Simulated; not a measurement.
# Sn2ZnNa6, PBE: a self-consistent calculation at fixed positions

Program: an electronic-structure code (development build), plane waves with its own PAW datasets. The cell is strained, with displaced atoms. It was generated, and needn't be a real material.

## Input

Lengths are in Å, energies in eV and positions fractional. Keys for the starting density, mixing and convergence are left out.

```yaml
crystal:
  lattice:
    - [-0.046712, 5.479426, 0.107721]
    - [5.040059, -2.782715, -0.095]
    - [1.377464, -0.192695, -8.977453]
  atoms:
    - { symbol: Sn, position: [0.088857, 0.24022, 0.757095] }
    - { symbol: Sn, position: [0.848333, 0.691955, 0.263068] }
    - { symbol: Zn, position: [0.000637, 0.019757, 0.017336] }
    - { symbol: Na, position: [0.457653, 0.978486, 0.724167] }
    - { symbol: Na, position: [0.554773, 0.067905, 0.285731] }
    - { symbol: Na, position: [0.293164, 0.554284, 0.059577] }
    - { symbol: Na, position: [0.683926, 0.414444, 0.942986] }
    - { symbol: Na, position: [0.181366, 0.364511, 0.399152] }
    - { symbol: Na, position: [0.844655, 0.65517, 0.589288] }
kpoints:
  mp_grid: { grid: [4, 4, 2], shift: [0.5, 0.5, 0.0] }
magnetization:
  spin_polarized: false
scf:
  occupations: { method: fermi_dirac }
  lower_state_search: "off"
hamiltonian:
  pseudopotentials: { kind: paw }
  xc: pbe
basis:
  ecutwfc: 420
```

## Result

- Free energy: -24287.0845 eV per cell, -2698.5649 eV per atom (its zero depends on the PAW datasets)
- Energy extrapolated to zero smearing: -24287.0707 eV per cell
- Valence electrons: 94
- k-points at the start of the run: 16
- Spin: not polarised

Electrons near each atom are the smooth valence density's integral over a sphere (radii in Å: Sn 1.40, Zn 1.40, Na 1.40). The spheres may overlap, only waves up to 11 Å⁻¹ are summed, and the values aren't ionic charges.

| Atom | Electrons |
|---|---|
| Sn 1 | 12.32 |
| Sn 2 | 12.32 |
| Zn 3 | 11.29 |
| Na 4 | 8.28 |
| Na 5 | 8.27 |
| Na 6 | 8.30 |
| Na 7 | 8.27 |
| Na 8 | 8.25 |
| Na 9 | 8.26 |

Long-wave Fourier components of the smooth valence density, as its integral over the cell times exp(-iG·r), in electrons:

| h k l | d, Å | Re | Im |
|---|---|---|---|
| 0 0 1 | 8.961 | 9.45 | -1.76 |
| 0 1 0 | 4.952 | -1.86 | -4.95 |
| 1 -1 0 | 4.814 | 12.1 | -0.69 |
| 1 0 0 | 4.771 | 13.8 | 2.72 |
| 0 1 1 | 4.660 | 15.0 | 1.13 |
| 0 0 2 | 4.480 | -8.96 | 1.68 |
| 1 -1 -1 | 4.454 | 10.3 | 4.28 |
| 1 0 1 | 4.287 | 7.82 | 0.28 |
| 1 0 -1 | 4.139 | -4.36 | -2.83 |
| 0 1 -1 | 4.069 | -9.13 | -8.80 |
| 1 -1 1 | 4.055 | 2.68 | 1.61 |
| 0 1 2 | 3.622 | 1.61 | -0.97 |
| 1 -1 -2 | 3.480 | 14.2 | 2.80 |
| 1 0 2 | 3.337 | 7.53 | -4.77 |

This state isn't known to be the ground state.
